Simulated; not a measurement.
# Eu4O4, a composed functional: a self-consistent calculation at fixed positions

Program: an electronic-structure code (development build), plane waves with its own PAW datasets. The cell is strained, with displaced atoms. It was generated, and needn't be a real material.

## Input

Lengths are in Å, energies in eV and positions fractional. Keys for the starting density, mixing and convergence are left out.

```yaml
crystal:
  lattice:
    - [-0.103839, 0.076913, 5.016672]
    - [4.960018, 0.052116, -0.103839]
    - [2.480205, 5.035321, 2.533329]
  atoms:
    - { symbol: Eu, position: [0.988944, 0.982915, 0.018514], spin: 7.0 }
    - { symbol: Eu, position: [0.466337, 0.453176, 0.005248], spin: 7.0 }
    - { symbol: Eu, position: [0.778087, 0.30536, 0.472182], spin: 7.0 }
    - { symbol: Eu, position: [0.303237, 0.763445, 0.471788], spin: 7.0 }
    - { symbol: O, position: [0.255032, 0.187157, 0.514468] }
    - { symbol: O, position: [0.75282, 0.727426, 0.513707] }
    - { symbol: O, position: [0.504704, 0.06383, 0.938366] }
    - { symbol: O, position: [0.000802, 0.497009, 0.034178] }
kpoints:
  mp_grid: { grid: [4, 4, 4], shift: [0.0, 0.5, 0.0] }
magnetization:
  spin_polarized: true
scf:
  occupations: { method: fermi_dirac }
hamiltonian:
  pseudopotentials: { kind: paw }
  xc: { exchange: { rpbe: 0.35, slater: 0.65 }, correlation: lyp }
basis:
  ecutwfc: 420
```

## Result

- Free energy: -36574.6445 eV per cell, -4571.8306 eV per atom (its zero depends on the PAW datasets)
- Energy extrapolated to zero smearing: -36574.5314 eV per cell
- Valence electrons: 92
- k-points at the start of the run: 32
- Spin: collinear
- Total spin moment of the cell: about 27.5 μB

Electrons near each atom are the smooth valence density's integral over a sphere (radii in Å: Eu 1.40, O 0.95). The spheres may overlap, only waves up to 11 Å⁻¹ are summed, and the values aren't ionic charges. The spin moments are the program's own, from other spheres that don't overlap.

| Atom | Electrons | Spin moment, μB |
|---|---|---|
| Eu 1 | 15.00 | 6.47 |
| Eu 2 | 15.11 | 6.26 |
| Eu 3 | 15.13 | 6.25 |
| Eu 4 | 15.02 | 6.41 |
| O 5 | 5.63 | -0.05 |
| O 6 | 5.67 | -0.05 |
| O 7 | 5.68 | -0.06 |
| O 8 | 5.68 | -0.05 |

Long-wave Fourier components of the smooth valence density, as its integral over the cell times exp(-iG·r), in electrons:

| h k l | d, Å | Re | Im |
|---|---|---|---|
| 0 0 1 | 4.968 | -0.19 | -4.85 |
| 1 0 1 | 4.532 | 2.49 | -6.13 |
| 0 1 1 | 4.474 | 2.61 | -2.80 |
| 1 0 0 | 4.419 | -1.78 | -1.14 |
| 0 1 0 | 4.396 | -1.90 | -3.45 |
| 1 -1 0 | 3.600 | 0.33 | -5.03 |
| 1 1 1 | 3.452 | -0.32 | 14.7 |
| 1 -1 1 | 2.925 | 21.6 | 1.24 |
| 1 -1 -1 | 2.906 | 19.6 | -2.67 |
| 1 1 2 | 2.885 | 19.7 | 0.95 |
| 1 0 2 | 2.804 | -0.75 | -7.72 |
| 1 1 0 | 2.787 | 16.7 | -2.56 |
| 0 1 2 | 2.782 | -1.17 | -0.12 |
| 0 1 -1 | 2.726 | 0.23 | -6.17 |

This state isn't known to be the ground state.
